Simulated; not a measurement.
# P2K4Be, PBE0: a self-consistent calculation at fixed positions

Program: an electronic-structure code (development build), plane waves with its own PAW datasets. The cell is strained, with displaced atoms. It was generated, and needn't be a real material.

## Input

Lengths are in Å, energies in eV and positions fractional. Keys for the starting density, mixing and convergence are left out.

```yaml
crystal:
  lattice:
    - [5.482935, 0.001898, 0.005776]
    - [-2.739823, 4.757077, -0.011037]
    - [0.007564, -3.186121, 8.20662]
  atoms:
    - { symbol: P, position: [0.070696, 0.146684, 0.227331] }
    - { symbol: P, position: [0.933185, 0.867135, 0.769652] }
    - { symbol: K, position: [0.354117, 0.75284, 0.128961] }
    - { symbol: K, position: [0.632312, 0.267523, 0.869121] }
    - { symbol: K, position: [0.205971, 0.43956, 0.646101] }
    - { symbol: K, position: [0.787125, 0.593149, 0.384014] }
    - { symbol: Be, position: [0.003926, 0.005384, 0.007763] }
kpoints:
  mp_grid: { grid: [2, 3, 1], shift: [0, 0, 0] }
magnetization:
  spin_polarized: false
scf:
  occupations: { method: fermi_dirac }
hamiltonian:
  pseudopotentials: { kind: paw }
  xc: pbe0
basis:
  ecutwfc: 420
```

## Result

The hybrid ran on the mesh above. Its free energy and density were then corrected to a 4×4×3 mesh, by adding the change that a PBE run showed between the two meshes.

- Free energy: -7763.7609 eV per cell, -1109.1087 eV per atom (its zero depends on the PAW datasets)
- Valence electrons: 48
- k-points at the start of the run: 4
- Spin: not polarised

Electrons near each atom are the smooth valence density's integral over a sphere (radii in Å: P 1.39, K 1.40, Be 1.31). The spheres may overlap, only waves up to 11 Å⁻¹ are summed, and the values aren't ionic charges.

| Atom | Electrons |
|---|---|
| P 1 | 4.62 |
| P 2 | 4.54 |
| K 3 | 7.86 |
| K 4 | 7.86 |
| K 5 | 7.85 |
| K 6 | 7.84 |
| Be 7 | 2.53 |

Long-wave Fourier components of the smooth valence density, as its integral over the cell times exp(-iG·r), in electrons:

| h k l | d, Å | Re | Im |
|---|---|---|---|
| 0 0 1 | 8.201 | 3.09 | 1.04 |
| 0 1 -1 | 4.674 | 0.72 | 0.37 |
| 1 0 0 | 4.666 | 2.59 | -0.40 |
| 1 -1 0 | 4.660 | 0.94 | -0.47 |
| 1 -1 1 | 4.436 | -6.68 | -0.25 |
| 1 0 -1 | 4.433 | -5.16 | -1.33 |
| 0 1 0 | 4.433 | -6.69 | 1.00 |
| 0 0 2 | 4.101 | -7.02 | -0.09 |
| 0 1 -2 | 3.770 | -7.06 | 1.66 |
| 1 0 1 | 3.761 | -6.33 | -1.12 |
| 1 -1 -1 | 3.753 | -6.21 | 0.30 |
| 1 -1 2 | 3.423 | 15.9 | 0.01 |
| 1 0 -2 | 3.418 | 16.6 | 2.68 |
| 0 1 1 | 3.415 | 15.7 | -2.51 |

This state isn't known to be the ground state.
